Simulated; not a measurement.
# Mo4Se8Ga, r2SCAN: a self-consistent calculation at fixed positions

Program: an electronic-structure code (development build), plane waves with its own PAW datasets. The cell is strained, with displaced atoms. It was generated, and needn't be a real material.

## Input

Lengths are in Å, energies in eV and positions fractional. Keys for the starting density, mixing and convergence are left out.

```yaml
crystal:
  lattice:
    - [0.030843, 4.995243, 4.979201]
    - [5.005247, 0.022219, 4.987825]
    - [4.996158, 4.994777, 0.031309]
  atoms:
    - { symbol: Mo, position: [0.375351, 0.424309, 0.397126] }
    - { symbol: Mo, position: [0.799662, 0.398305, 0.407554] }
    - { symbol: Mo, position: [0.393436, 0.358481, 0.805083] }
    - { symbol: Mo, position: [0.413452, 0.791555, 0.396731] }
    - { symbol: Se, position: [0.661087, 0.664219, 0.637534] }
    - { symbol: Se, position: [0.108399, 0.641081, 0.619556] }
    - { symbol: Se, position: [0.646897, 0.663028, 0.088842] }
    - { symbol: Se, position: [0.657991, 0.091274, 0.634574] }
    - { symbol: Se, position: [0.117375, 0.119822, 0.133138] }
    - { symbol: Se, position: [0.643161, 0.138037, 0.111004] }
    - { symbol: Se, position: [0.093734, 0.139544, 0.604135] }
    - { symbol: Se, position: [0.116993, 0.604442, 0.156655] }
    - { symbol: Ga, position: [0.004101, 0.00684, 0.999003] }
kpoints:
  mp_grid: { grid: [3, 3, 3], shift: [0.5, 0.5, 0.5] }
magnetization:
  spin_polarized: false
scf:
  occupations: { method: fermi_dirac }
  lower_state_search: "off"
hamiltonian:
  pseudopotentials: { kind: paw }
  xc: r2scan
basis:
  ecutwfc: 500
```

## Result

- Free energy: -67489.0017 eV per cell, -5191.4617 eV per atom (its zero depends on the PAW datasets)
- Energy extrapolated to zero smearing: -67488.9238 eV per cell
- Valence electrons: 197
- k-points at the start of the run: 14
- Spin: not polarised

Electrons near each atom are the smooth valence density's integral over a sphere (radii in Å: Mo 1.40, Se 1.40, Ga 1.40). The spheres may overlap, only waves up to 11 Å⁻¹ are summed, and the values aren't ionic charges.

| Atom | Electrons |
|---|---|
| Mo 1 | 12.95 |
| Mo 2 | 13.02 |
| Mo 3 | 12.87 |
| Mo 4 | 12.94 |
| Se 5 | 15.03 |
| Se 6 | 15.73 |
| Se 7 | 15.46 |
| Se 8 | 15.59 |
| Se 9 | 15.46 |
| Se 10 | 15.38 |
| Se 11 | 15.31 |
| Se 12 | 15.29 |
| Ga 13 | 13.11 |

Long-wave Fourier components of the smooth valence density, as the integral over the cell of the density times exp(-iG·r), in electrons:

| h k l | d, Å | Re | Im |
|---|---|---|---|
| 1 1 1 | 5.782 | -13.1 | 2.00 |
| 0 1 0 | 5.747 | -7.06 | -5.73 |
| 1 0 0 | 5.734 | -1.24 | -0.17 |
| 0 0 1 | 5.733 | -13.0 | -8.66 |
| 0 1 1 | 4.985 | 22.7 | 0.80 |
| 1 0 1 | 4.984 | 6.34 | 0.25 |
| 1 1 0 | 4.968 | 12.7 | 1.83 |
| 1 2 1 | 3.533 | 15.6 | 2.75 |
| 1 1 2 | 3.532 | 17.2 | -4.33 |
| 2 1 1 | 3.526 | 13.5 | 7.29 |
| 1 -1 0 | 3.517 | 14.0 | 10.7 |
| 0 1 -1 | 3.510 | 14.1 | -7.67 |
| 1 0 -1 | 3.505 | 13.3 | 4.76 |
| 1 2 2 | 3.017 | -0.75 | 3.29 |

This state isn't known to be the ground state.
